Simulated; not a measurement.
# Te4Os2Li2, PBE0: a self-consistent calculation at fixed positions

Program: an electronic-structure code (development build), plane waves with its own PAW datasets. The cell is a known structure type with other elements put in, then strained and with its atoms displaced. It was generated, and needn't be a real material.

## Input

Lengths are in Å, energies in eV and positions fractional. Keys for the starting density, mixing and convergence are left out.

```yaml
crystal:
  lattice:
    - [0.05023, 6.357983, 0.140459]
    - [6.449442, 0.05023, -0.109162]
    - [3.350292, 3.074848, -6.032968]
  atoms:
    - { symbol: Te, position: [0.367345, 0.358543, 0.758529] }
    - { symbol: Te, position: [0.650392, 0.139018, 0.246456] }
    - { symbol: Te, position: [0.881825, 0.88318, 0.746289] }
    - { symbol: Te, position: [0.103211, 0.618904, 0.244435] }
    - { symbol: Os, position: [0.994367, 0.004468, 0.011569] }
    - { symbol: Os, position: [0.754091, 0.249941, 0.494947] }
    - { symbol: Li, position: [0.487796, 0.493121, 0.015093] }
    - { symbol: Li, position: [0.248163, 0.749671, 0.493477] }
kpoints:
  mp_grid: { grid: [2, 2, 2], shift: [0, 0, 0] }
magnetization:
  spin_polarized: false
scf:
  occupations: { method: gaussian, width: 0.151 }
hamiltonian:
  pseudopotentials: { kind: paw }
  xc: pbe0
basis:
  ecutwfc: 420
```

## Result

The hybrid ran on the mesh above. Its free energy and density were then corrected to a 3×3×3 mesh, by adding the change that a PBE run showed between the two meshes.

- Free energy: -51108.4626 eV per cell, -6388.5578 eV per atom (its zero depends on the PAW datasets)
- Valence electrons: 102
- k-points at the start of the run: 8
- Spin: not polarised

Electrons near each atom are the smooth valence density's integral over a sphere (radii in Å: Te 1.40, Os 1.40, Li 1.40). The spheres may overlap, only waves up to 11 Å⁻¹ are summed, and the values aren't ionic charges.

| Atom | Electrons |
|---|---|
| Te 1 | 14.11 |
| Te 2 | 14.18 |
| Te 3 | 14.11 |
| Te 4 | 14.19 |
| Os 5 | 14.64 |
| Os 6 | 14.65 |
| Li 7 | 2.65 |
| Li 8 | 2.59 |

Long-wave Fourier components of the smooth valence density, as its integral over the cell times exp(-iG·r), in electrons:

| h k l | d, Å | Re | Im |
|---|---|---|---|
| 0 0 1 | 6.042 | 1.17 | -1.74 |
| 0 1 1 | 5.769 | 10.1 | 11.9 |
| 1 0 0 | 5.728 | 15.2 | 13.3 |
| 0 1 0 | 5.609 | 11.3 | -14.1 |
| 1 0 1 | 5.524 | 14.0 | -14.1 |
| 1 1 1 | 4.563 | -0.52 | -1.47 |
| 1 -1 0 | 4.487 | 0.08 | 0.25 |
| 1 -1 -1 | 3.700 | 25.0 | -42.9 |
| 1 1 0 | 3.654 | 25.6 | 43.0 |
| 1 1 2 | 3.628 | 25.6 | -43.8 |
| 1 -1 1 | 3.512 | 24.7 | 42.1 |
| 1 0 -1 | 3.471 | 4.40 | -6.56 |
| 0 1 2 | 3.469 | 9.80 | -8.64 |
| 0 1 -1 | 3.365 | 7.54 | 5.65 |

This state isn't known to be the ground state.
